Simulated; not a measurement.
# Sn3Lu3Ge2Ni, a composed functional: a self-consistent calculation at fixed positions

Program: an electronic-structure code (development build), plane waves with its own PAW datasets. The cell is a known structure type with other elements put in, at an estimated volume. It was generated, and needn't be a real material.

## Input

Lengths are in Å, energies in eV and positions fractional. Keys for the starting density, mixing and convergence are left out.

```yaml
crystal:
  lattice:
    - [7.250925, 0.0, 0.0]
    - [0.0, 7.250925, 0.0]
    - [0.0, 0.0, 4.337656]
  atoms:
    - { symbol: Sn, position: [0.2268, 0.0, 0.5] }
    - { symbol: Sn, position: [0.7732, 0.7732, 0.5] }
    - { symbol: Sn, position: [0.0, 0.2268, 0.5] }
    - { symbol: Lu, position: [0.5963, 0.0, 0.0] }
    - { symbol: Lu, position: [0.4037, 0.4037, 0.0] }
    - { symbol: Lu, position: [0.0, 0.5963, 0.0] }
    - { symbol: Ge, position: [0.33333, 0.66667, 0.5] }
    - { symbol: Ge, position: [0.66667, 0.33333, 0.5] }
    - { symbol: Ni, position: [0.0, 0.0, 0.0] }
kpoints:
  mp_grid: { grid: [3, 3, 4], shift: [0.5, 0.5, 0.5] }
magnetization:
  spin_polarized: false
scf:
  occupations: { method: gaussian, width: 0.0723 }
  lower_state_search: "off"
hamiltonian:
  pseudopotentials: { kind: paw }
  xc:
    exchange: { pbe: { weight: 1.0, kappa: 0.725, mu: 0.1779 } }
    correlation: pbesol
basis:
  ecutwfc: 420
```

## Result

- Free energy: -76439.1073 eV per cell, -8493.2341 eV per atom (its zero depends on the PAW datasets)
- Energy extrapolated to zero smearing: -76439.0967 eV per cell
- Valence electrons: 163
- k-points at the start of the run: 8
- Spin: not polarised

Electrons near each atom are the smooth valence density's integral over a sphere (radii in Å: Sn 1.40, Lu 1.40, Ge 1.40, Ni 1.38). The spheres may overlap, only waves up to 11 Å⁻¹ are summed, and the values aren't ionic charges.

| Atom | Electrons |
|---|---|
| Sn 1 | 12.57 |
| Sn 2 | 12.34 |
| Sn 3 | 12.57 |
| Lu 4 | 22.79 |
| Lu 5 | 22.80 |
| Lu 6 | 22.79 |
| Ge 7 | 12.88 |
| Ge 8 | 12.88 |
| Ni 9 | 17.47 |

Long-wave Fourier components of the smooth valence density, as its integral over the cell times exp(-iG·r), in electrons:

| h k l | d, Å | Re | Im |
|---|---|---|---|
| 0 1 0 | 7.251 | 5.42 | 0.03 |
| 1 0 0 | 7.251 | 5.42 | 0.03 |
| 1 1 0 | 5.127 | 5.28 | 25.4 |
| 1 -1 0 | 5.127 | 4.98 | 0.00 |
| 0 0 1 | 4.338 | 22.1 | 0.00 |
| 0 1 1 | 3.722 | 1.05 | 0.01 |
| 0 1 -1 | 3.722 | 1.05 | 0.01 |
| 1 0 1 | 3.722 | 1.05 | 0.01 |
| 1 0 -1 | 3.722 | 1.05 | 0.01 |
| 0 2 0 | 3.626 | 27.6 | -0.03 |
| 2 0 0 | 3.626 | 27.6 | -0.03 |
| 1 1 1 | 3.312 | -23.4 | 52.5 |
| 1 1 -1 | 3.312 | -23.4 | 52.5 |
| 1 -1 1 | 3.312 | 1.47 | 0.00 |

This state isn't known to be the ground state.
